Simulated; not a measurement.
# Pt4Zr4B4, r2SCAN: a self-consistent calculation at fixed positions

Program: an electronic-structure code (development build), plane waves with its own PAW datasets. The cell is a known structure type with other elements put in, at an estimated volume, with no exact symmetry. It was generated, and needn't be a real material.

## Input

Lengths are in Å, energies in eV and positions fractional. Keys for the starting density, mixing and convergence are left out.

```yaml
crystal:
  lattice:
    - [6.19190067, 0.03969652, 0.00922887]
    - [0.02347859, 3.65496143, 0.06024128]
    - [0.01054699, 0.11640737, 7.11203244]
  atoms:
    - { symbol: Pt, position: [0.150822, 0.250037, 0.056626] }
    - { symbol: Pt, position: [0.373081, 0.781316, 0.549806] }
    - { symbol: Pt, position: [0.665386, 0.263698, 0.424378] }
    - { symbol: Pt, position: [0.86783, 0.758954, 0.94406] }
    - { symbol: Zr, position: [0.031303, 0.225114, 0.682943] }
    - { symbol: Zr, position: [0.466554, 0.722285, 0.166273] }
    - { symbol: Zr, position: [0.54124, 0.28963, 0.824761] }
    - { symbol: Zr, position: [0.981038, 0.702273, 0.338598] }
    - { symbol: B, position: [0.277735, 0.248297, 0.365742] }
    - { symbol: B, position: [0.236188, 0.737235, 0.867184] }
    - { symbol: B, position: [0.783096, 0.266269, 0.13669] }
    - { symbol: B, position: [0.761957, 0.696458, 0.626276] }
kpoints:
  mp_grid: { grid: [3, 5, 3], shift: [0.0, 0.0, 0.5] }
magnetization:
  spin_polarized: false
scf:
  occupations: { method: fermi_dirac, width: 0.0386 }
  lower_state_search: "off"
hamiltonian:
  pseudopotentials: { kind: paw }
  xc: r2scan
basis:
  ecutwfc: 500
```

## Result

- Free energy: -67561.9389 eV per cell, -5630.1616 eV per atom (its zero depends on the PAW datasets)
- Energy extrapolated to zero smearing: -67561.9189 eV per cell
- Valence electrons: 132
- k-points at the start of the run: 23
- Spin: not polarised

Electrons near each atom are the smooth valence density's integral over a sphere (radii in Å: Pt 1.40, Zr 1.40, B 1.15). The spheres may overlap, only waves up to 11 Å⁻¹ are summed, and the values aren't ionic charges.

| Atom | Electrons |
|---|---|
| Pt 1 | 17.48 |
| Pt 2 | 17.37 |
| Pt 3 | 17.47 |
| Pt 4 | 17.45 |
| Zr 5 | 10.29 |
| Zr 6 | 10.25 |
| Zr 7 | 10.19 |
| Zr 8 | 10.30 |
| B 9 | 2.88 |
| B 10 | 2.87 |
| B 11 | 2.91 |
| B 12 | 2.89 |

Long-wave Fourier components of the smooth valence density, as its integral over the cell times exp(-iG·r), in electrons:

| h k l | d, Å | Re | Im |
|---|---|---|---|
| 0 0 1 | 7.109 | 0.63 | -1.69 |
| 1 0 0 | 6.191 | 1.62 | 0.85 |
| 1 0 1 | 4.675 | 17.6 | -0.96 |
| 1 0 -1 | 4.663 | 17.5 | -3.32 |
| 0 1 0 | 3.653 | -2.93 | -0.35 |
| 0 0 2 | 3.555 | 20.1 | 3.41 |
| 0 1 1 | 3.294 | -0.43 | 2.37 |
| 0 1 -1 | 3.207 | -1.81 | -3.96 |
| 1 1 0 | 3.164 | 2.11 | -4.29 |
| 1 -1 0 | 3.129 | -0.13 | -1.96 |
| 2 0 0 | 3.096 | 6.67 | 1.65 |
| 1 0 2 | 3.086 | -21.2 | 0.20 |
| 1 0 -2 | 3.079 | 22.8 | -2.63 |
| 1 1 1 | 2.923 | -21.5 | 5.15 |

This state isn't known to be the ground state.
